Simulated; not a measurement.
# PdMn, a composed functional: a self-consistent calculation at fixed positions

Program: an electronic-structure code (development build), plane waves with its own PAW datasets. The cell is a known structure type with other elements put in, then strained and with its atoms displaced. It was generated, and needn't be a real material.

## Input

Lengths are in Å, energies in eV and positions fractional. Keys for the starting density, mixing and convergence are left out.

```yaml
crystal:
  lattice:
    - [3.005181, 0.021, 0.020605]
    - [0.021, 3.016795, 0.003729]
    - [0.020605, 0.003729, 3.026646]
  atoms:
    - { symbol: Pd, position: [0.459739, 0.54303, 0.489908], spin: 1.0 }
    - { symbol: Mn, position: [0.99356, 0.031517, 0.995301], spin: -4.5 }
kpoints:
  mp_grid: { grid: [4, 4, 4], shift: [0, 0, 0] }
magnetization:
  spin_polarized: true
scf:
  occupations: { method: fermi_dirac }
hamiltonian:
  pseudopotentials: { kind: paw }
  xc:
    exchange: pbe
    correlation: pbe
    exx: { coeff: 0.144, omega: 0.319 }
basis:
  ecutwfc: 420
```

## Result

The hybrid ran on the mesh above. Its free energy and density were then corrected to a 6×6×6 mesh, by adding the change that a PBE run showed between the two meshes.

- Free energy: -10873.1589 eV per cell, -5436.5795 eV per atom (its zero depends on the PAW datasets)
- Valence electrons: 33
- k-points at the start of the run: 36
- Spin: collinear
- Total spin moment of the cell: about -4.9 μB

Electrons near each atom are the smooth valence density's integral over a sphere (radii in Å: Pd 1.40, Mn 1.40). The spheres may overlap, only waves up to 11 Å⁻¹ are summed, and the values aren't ionic charges. The spin moments are the program's own, from other spheres that don't overlap.

| Atom | Electrons | Spin moment, μB |
|---|---|---|
| Pd 1 | 17.60 | -0.45 |
| Mn 2 | 14.47 | -4.05 |

Long-wave Fourier components of the smooth valence density, as its integral over the cell times exp(-iG·r), in electrons:

| h k l | d, Å | Re | Im |
|---|---|---|---|
| 0 0 1 | 3.026 | -1.32 | -0.44 |
| 0 1 0 | 3.017 | -1.09 | 1.09 |
| 1 0 0 | 3.005 | -0.94 | -2.52 |
| 1 0 1 | 2.147 | 15.8 | 3.10 |
| 1 1 0 | 2.144 | 16.1 | -1.40 |
| 0 1 1 | 2.139 | 15.8 | -3.01 |
| 0 1 -1 | 2.134 | 15.4 | -4.46 |
| 1 0 -1 | 2.118 | 15.8 | 1.60 |
| 1 -1 0 | 2.114 | 14.6 | 5.86 |
| 1 1 1 | 1.759 | 0.57 | -1.11 |
| 1 1 -1 | 1.740 | 0.56 | -0.73 |
| 1 -1 1 | 1.740 | 1.39 | -1.50 |
| 1 -1 -1 | 1.727 | 1.13 | -1.21 |
| 0 0 2 | 1.513 | 9.59 | 0.86 |

This state isn't known to be the ground state.
